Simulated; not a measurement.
# PrSi2Os2, PBE: a self-consistent calculation at fixed positions

Program: an electronic-structure code (development build), plane waves with its own PAW datasets. The cell matches entry 1533059 of the Crystallography Open Database, at 1.030 times its volume per atom.

## Input

Lengths are in Å, energies in eV and positions fractional. Keys for the starting density, mixing and convergence are left out.

```yaml
crystal:
  lattice:
    - [-2.10419409, 2.10419409, 4.99871052]
    - [2.10419409, -2.10419409, 4.99871052]
    - [2.10419409, 2.10419409, -4.99871052]
  symmetry: { detect: false, time_reversal: true }
  atoms:
    - { symbol: Pr, position: [0.0, 0.0, 0.0], spin: 2.0 }
    - { symbol: Si, position: [0.3697, 0.3697, 0.0] }
    - { symbol: Si, position: [0.6303, 0.6303, 0.0] }
    - { symbol: Os, position: [0.75, 0.25, 0.5], spin: 2.0 }
    - { symbol: Os, position: [0.25, 0.75, 0.5], spin: 2.0 }
kpoints:
  mp_grid: { grid: [5, 5, 6], shift: [0.5, 0.5, 0.0] }
magnetization:
  spin_polarized: true
scf:
  occupations: { method: fermi_dirac, width: 0.0156 }
  lower_state_search: standard
hamiltonian:
  pseudopotentials: { kind: paw }
  xc: pbe
basis:
  ecutwfc: 420
```

## Result

- Free energy: -30978.7085 eV per cell, -6195.7417 eV per atom (its zero depends on the PAW datasets)
- Energy extrapolated to zero smearing: -30978.7057 eV per cell
- Valence electrons: 53
- k-points at the start of the run: 76
- Spin: collinear
- Total spin moment of the cell: about 2.0 μB

Electrons near each atom are the smooth valence density's integral over a sphere (radii in Å: Pr 1.40, Si 1.40, Os 1.40). The spheres may overlap, only waves up to 11 Å⁻¹ are summed, and the values aren't ionic charges. The spin moments are the program's own, from other spheres that don't overlap.

| Atom | Electrons | Spin moment, μB |
|---|---|---|
| Pr 1 | 10.43 | 2.03 |
| Si 2 | 3.96 | 0.00 |
| Si 3 | 3.96 | 0.00 |
| Os 4 | 15.05 | -0.08 |
| Os 5 | 15.05 | -0.08 |

Long-wave Fourier components of the smooth valence density, as its integral over the cell times exp(-iG·r), in electrons:

| h k l | d, Å | Re | Im |
|---|---|---|---|
| 1 1 -1 | 4.999 | -17.0 | 0.00 |
| 0 1 0 | 3.879 | 5.04 | 0.00 |
| 0 1 -1 | 3.879 | 5.04 | 0.00 |
| 1 0 0 | 3.879 | 5.03 | 0.00 |
| 1 0 -1 | 3.879 | 5.04 | 0.00 |
| 0 0 1 | 2.976 | -10.4 | 0.00 |
| 1 -1 0 | 2.976 | -10.4 | 0.00 |
| 1 2 -2 | 2.613 | 5.55 | 0.00 |
| 1 2 -1 | 2.613 | 5.55 | 0.00 |
| 2 1 -1 | 2.613 | 5.55 | 0.00 |
| 2 1 -2 | 2.613 | 5.55 | 0.00 |
| 0 2 -1 | 2.557 | 19.2 | 0.00 |
| 1 1 0 | 2.557 | 19.2 | 0.00 |
| 1 1 -2 | 2.557 | 19.2 | 0.00 |

This state isn't known to be the ground state. An open f shell has many self-consistent states, and a run often ends in a higher one.
